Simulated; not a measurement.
# BrIK3, r2SCAN: a self-consistent calculation at fixed positions

Program: an electronic-structure code (development build), plane waves with its own PAW datasets. The cell is a known structure type with other elements put in, at an estimated volume. It was generated, and needn't be a real material.

## Input

Lengths are in Å, energies in eV and positions fractional. Keys for the starting density, mixing and convergence are left out.

```yaml
crystal:
  lattice:
    - [5.560709, 0.0, 0.0]
    - [0.0, 5.560709, 0.0]
    - [0.0, 0.0, 5.560709]
  atoms:
    - { symbol: Br, position: [0.0, 0.0, 0.0] }
    - { symbol: I, position: [0.5, 0.5, 0.5] }
    - { symbol: K, position: [0.5, 0.0, 0.0] }
    - { symbol: K, position: [0.0, 0.5, 0.0] }
    - { symbol: K, position: [0.0, 0.0, 0.5] }
kpoints:
  mp_grid: { grid: [3, 3, 3], shift: [0.0, 0.0, 0.0] }
magnetization:
  spin_polarized: false
scf:
  occupations: { method: fermi_dirac }
  lower_state_search: "off"
hamiltonian:
  pseudopotentials: { kind: paw }
  xc: r2scan
basis:
  ecutwfc: 500
```

## Result

- Free energy: -14952.7976 eV per cell, -2990.5595 eV per atom (its zero depends on the PAW datasets)
- Energy extrapolated to zero smearing: -14952.7605 eV per cell
- Valence electrons: 51
- k-points at the start of the run: 4
- Spin: not polarised

Electrons near each atom are the smooth valence density's integral over a sphere (radii in Å: Br 1.40, I 1.40, K 1.40). The spheres may overlap, only waves up to 11 Å⁻¹ are summed, and the values aren't ionic charges.

| Atom | Electrons |
|---|---|
| Br 1 | 6.35 |
| I 2 | 15.07 |
| K 3 | 7.93 |
| K 4 | 7.93 |
| K 5 | 7.93 |

Long-wave Fourier components of the smooth valence density, as its integral over the cell times exp(-iG·r), in electrons:

| h k l | d, Å | Re | Im |
|---|---|---|---|
| 0 0 1 | 5.561 | -1.73 | 0.00 |
| 0 1 0 | 5.561 | -1.73 | 0.00 |
| 1 0 0 | 5.561 | -1.73 | 0.00 |
| 0 1 1 | 3.932 | 10.5 | 0.00 |
| 0 1 -1 | 3.932 | 10.5 | 0.00 |
| 1 0 1 | 3.932 | 10.5 | 0.00 |
| 1 0 -1 | 3.932 | 10.5 | 0.00 |
| 1 1 0 | 3.932 | 10.5 | 0.00 |
| 1 -1 0 | 3.932 | 10.5 | 0.00 |
| 1 1 1 | 3.211 | -23.3 | 0.00 |
| 1 1 -1 | 3.211 | -23.3 | 0.00 |
| 1 -1 1 | 3.211 | -23.3 | 0.00 |
| 1 -1 -1 | 3.211 | -23.3 | 0.00 |
| 0 0 2 | 2.780 | 26.1 | 0.00 |

This state isn't known to be the ground state.
